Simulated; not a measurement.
# ThAu2In, PBE: a self-consistent calculation at fixed positions

Program: an electronic-structure code (development build), plane waves with its own PAW datasets. The cell is strained, with displaced atoms. It was generated, and needn't be a real material.

## Input

Lengths are in Å, energies in eV and positions fractional. Keys for the starting density, mixing and convergence are left out.

```yaml
crystal:
  lattice:
    - [0.056074, 3.753381, 3.53952]
    - [3.683089, 0.127397, 3.468196]
    - [3.728771, 3.727739, 0.081715]
  atoms:
    - { symbol: Th, position: [0.495129, 0.486624, 0.510738] }
    - { symbol: Au, position: [0.241202, 0.255383, 0.247538] }
    - { symbol: Au, position: [0.74667, 0.747725, 0.761293] }
    - { symbol: In, position: [0.99502, 0.00953, 0.991216] }
kpoints:
  mp_grid: { grid: [4, 5, 4], shift: [0.5, 0.0, 0.0] }
magnetization:
  spin_polarized: false
scf:
  occupations: { method: fermi_dirac }
  lower_state_search: "off"
hamiltonian:
  pseudopotentials: { kind: paw }
  xc: pbe
basis:
  ecutwfc: 420
```

## Result

- Free energy: -45132.7012 eV per cell, -11283.1753 eV per atom (its zero depends on the PAW datasets)
- Energy extrapolated to zero smearing: -45132.6658 eV per cell
- Valence electrons: 63
- k-points at the start of the run: 40
- Spin: not polarised

Electrons near each atom are the smooth valence density's integral over a sphere (radii in Å: Th 1.40, Au 1.40, In 1.40). The spheres may overlap, only waves up to 11 Å⁻¹ are summed, and the values aren't ionic charges.

| Atom | Electrons |
|---|---|
| Th 1 | 8.51 |
| Au 2 | 17.88 |
| Au 3 | 17.89 |
| In 4 | 11.43 |

Long-wave Fourier components of the smooth valence density, as its integral over the cell times exp(-iG·r), in electrons:

| h k l | d, Å | Re | Im |
|---|---|---|---|
| 1 1 1 | 4.260 | 2.06 | -0.06 |
| 1 0 0 | 4.177 | 3.69 | 0.12 |
| 0 0 1 | 4.130 | 4.48 | 0.92 |
| 0 1 0 | 4.065 | 2.58 | -1.08 |
| 0 1 1 | 3.677 | -13.1 | 1.08 |
| 1 0 1 | 3.673 | -13.1 | 0.27 |
| 1 1 0 | 3.461 | -13.0 | -0.41 |
| 1 1 2 | 2.635 | 29.9 | -0.07 |
| 2 1 1 | 2.575 | 29.1 | 1.35 |
| 1 -1 0 | 2.563 | 28.9 | 1.41 |
| 1 2 1 | 2.523 | 28.3 | -0.07 |
| 1 0 -1 | 2.518 | 28.2 | 1.37 |
| 0 1 -1 | 2.467 | 27.4 | -0.03 |
| 2 1 2 | 2.248 | 5.40 | 0.63 |

This state isn't known to be the ground state.
